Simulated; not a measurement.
# BaYNiO5, PBE: a self-consistent calculation at fixed positions

Program: an electronic-structure code (development build), plane waves with its own PAW datasets. The cell is a crystal's, with a point defect. It was generated, and needn't be a real material.

## Input

Lengths are in Å, energies in eV and positions fractional. Keys for the starting density, mixing and convergence are left out.

```yaml
crystal:
  lattice:
    - [-0.001445, 5.682925, 0.008889]
    - [3.722281, -0.000943, 0.003193]
    - [1.855611, 2.832255, -5.640489]
  atoms:
    - { symbol: Ba, position: [0.500933, 0.957994, 0.002983] }
    - { symbol: "Y", position: [0.806464, 0.795385, 0.403804] }
    - { symbol: Ni, position: [0.021369, 0.502956, 0.996949] }
    - { symbol: O, position: [0.387761, 0.626262, 0.711755] }
    - { symbol: O, position: [0.905665, 0.676767, 0.687253] }
    - { symbol: O, position: [0.591729, 0.383967, 0.306325] }
    - { symbol: O, position: [0.09016, 0.332243, 0.293862] }
    - { symbol: O, position: [0.978235, 0.981223, 0.02623] }
kpoints:
  mp_grid: { grid: [4, 5, 3], shift: [0.5, 0.0, 0.0] }
magnetization:
  spin_polarized: false
scf:
  occupations: { method: gaussian, width: 0.0197 }
  lower_state_search: "off"
hamiltonian:
  pseudopotentials: { kind: paw }
  xc: pbe
total_charge: 1
basis:
  ecutwfc: 420
```

## Result

- Free energy: -18482.0503 eV per cell, -2310.2563 eV per atom (its zero depends on the PAW datasets)
- Energy extrapolated to zero smearing: -18482.0480 eV per cell
- Valence electrons: 68
- k-points at the start of the run: 30
- Spin: not polarised

Electrons near each atom are the smooth valence density's integral over a sphere (radii in Å: Ba 1.40, Y 1.40, Ni 1.38, O 0.95). The spheres may overlap, only waves up to 11 Å⁻¹ are summed, and the values aren't ionic charges.

| Atom | Electrons |
|---|---|
| Ba 1 | 7.33 |
| Y 2 | 9.11 |
| Ni 3 | 17.82 |
| O 4 | 5.36 |
| O 5 | 5.39 |
| O 6 | 5.39 |
| O 7 | 5.46 |
| O 8 | 5.64 |

Long-wave Fourier components of the smooth valence density, as its integral over the cell times exp(-iG·r), in electrons:

| h k l | d, Å | Re | Im |
|---|---|---|---|
| 0 0 1 | 5.646 | 14.8 | -5.58 |
| 1 0 0 | 5.083 | 17.8 | 5.65 |
| 1 0 1 | 5.070 | 16.9 | -10.0 |
| 0 1 0 | 3.537 | -14.9 | 8.26 |
| 0 1 1 | 3.533 | -14.0 | -4.77 |
| 1 0 -1 | 3.143 | 8.61 | -4.35 |
| 1 0 2 | 3.134 | 10.2 | 0.94 |
| 1 -1 0 | 3.115 | -4.54 | 2.42 |
| 1 1 1 | 3.113 | -10.0 | 1.13 |
| 2 0 1 | 2.841 | 7.91 | -4.73 |
| 0 0 2 | 2.823 | 8.20 | 3.54 |
| 1 1 0 | 2.730 | -14.3 | 5.39 |
| 1 -1 -1 | 2.728 | -15.7 | 7.37 |
| 1 -1 1 | 2.727 | -16.0 | -0.47 |

This state isn't known to be the ground state.
